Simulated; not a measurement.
# W3Al6, r2SCAN: a self-consistent calculation at fixed positions

Program: an electronic-structure code (development build), plane waves with its own PAW datasets. The cell is disordered. It was generated, and needn't be a real material.

## Input

Lengths are in Å, energies in eV and positions fractional. Keys for the starting density, mixing and convergence are left out.

```yaml
crystal:
  lattice:
    - [5.261485, 0.52131, 0.393503]
    - [0.565745, 5.209461, -0.983113]
    - [-0.30658, 0.281501, 4.943066]
  atoms:
    - { symbol: W, position: [0.189817, 0.073554, 0.066796] }
    - { symbol: W, position: [0.703733, 0.996411, 0.149345] }
    - { symbol: W, position: [0.130124, 0.44661, 0.719548] }
    - { symbol: Al, position: [0.389621, 0.475083, 0.190811] }
    - { symbol: Al, position: [0.811751, 0.824616, 0.594651] }
    - { symbol: Al, position: [0.836363, 0.44601, 0.28909] }
    - { symbol: Al, position: [0.655956, 0.261255, 0.625655] }
    - { symbol: Al, position: [0.504484, 0.676487, 0.832859] }
    - { symbol: Al, position: [0.362785, 0.983888, 0.550988] }
kpoints:
  mp_grid: { grid: [4, 4, 4], shift: [0.0, 0.5, 0.5] }
magnetization:
  spin_polarized: false
scf:
  occupations: { method: fermi_dirac }
  lower_state_search: "off"
hamiltonian:
  pseudopotentials: { kind: paw }
  xc: r2scan
basis:
  ecutwfc: 500
```

## Result

- Free energy: -34427.2593 eV per cell, -3825.2510 eV per atom (its zero depends on the PAW datasets)
- Energy extrapolated to zero smearing: -34427.1946 eV per cell
- Valence electrons: 60
- k-points at the start of the run: 32
- Spin: not polarised

Electrons near each atom are the smooth valence density's integral over a sphere (radii in Å: W 1.40, Al 1.40). The spheres may overlap, only waves up to 11 Å⁻¹ are summed, and the values aren't ionic charges.

| Atom | Electrons |
|---|---|
| W 1 | 12.59 |
| W 2 | 12.67 |
| W 3 | 12.52 |
| Al 4 | 2.48 |
| Al 5 | 2.92 |
| Al 6 | 2.71 |
| Al 7 | 2.81 |
| Al 8 | 3.06 |
| Al 9 | 2.78 |

Long-wave Fourier components of the smooth valence density, as its integral over the cell times exp(-iG·r), in electrons:

| h k l | d, Å | Re | Im |
|---|---|---|---|
| 1 0 0 | 5.202 | 4.78 | -5.54 |
| 0 1 0 | 5.185 | 8.82 | -7.71 |
| 0 0 1 | 4.910 | 11.1 | -1.58 |
| 1 1 0 | 4.085 | -11.9 | 3.22 |
| 0 1 -1 | 3.846 | 12.8 | 14.7 |
| 1 0 1 | 3.653 | 9.50 | 3.13 |
| 1 0 -1 | 3.494 | -8.98 | -7.74 |
| 1 -1 0 | 3.364 | 0.66 | 9.77 |
| 0 1 1 | 3.338 | 12.2 | -18.3 |
| 1 1 -1 | 3.265 | 0.75 | 1.07 |
| 1 1 1 | 3.030 | -0.69 | -7.80 |
| 1 -1 1 | 2.945 | 1.89 | -3.95 |
| 1 -1 -1 | 2.631 | 6.60 | 2.07 |
| 2 0 0 | 2.601 | -9.97 | -13.0 |

This state isn't known to be the ground state.
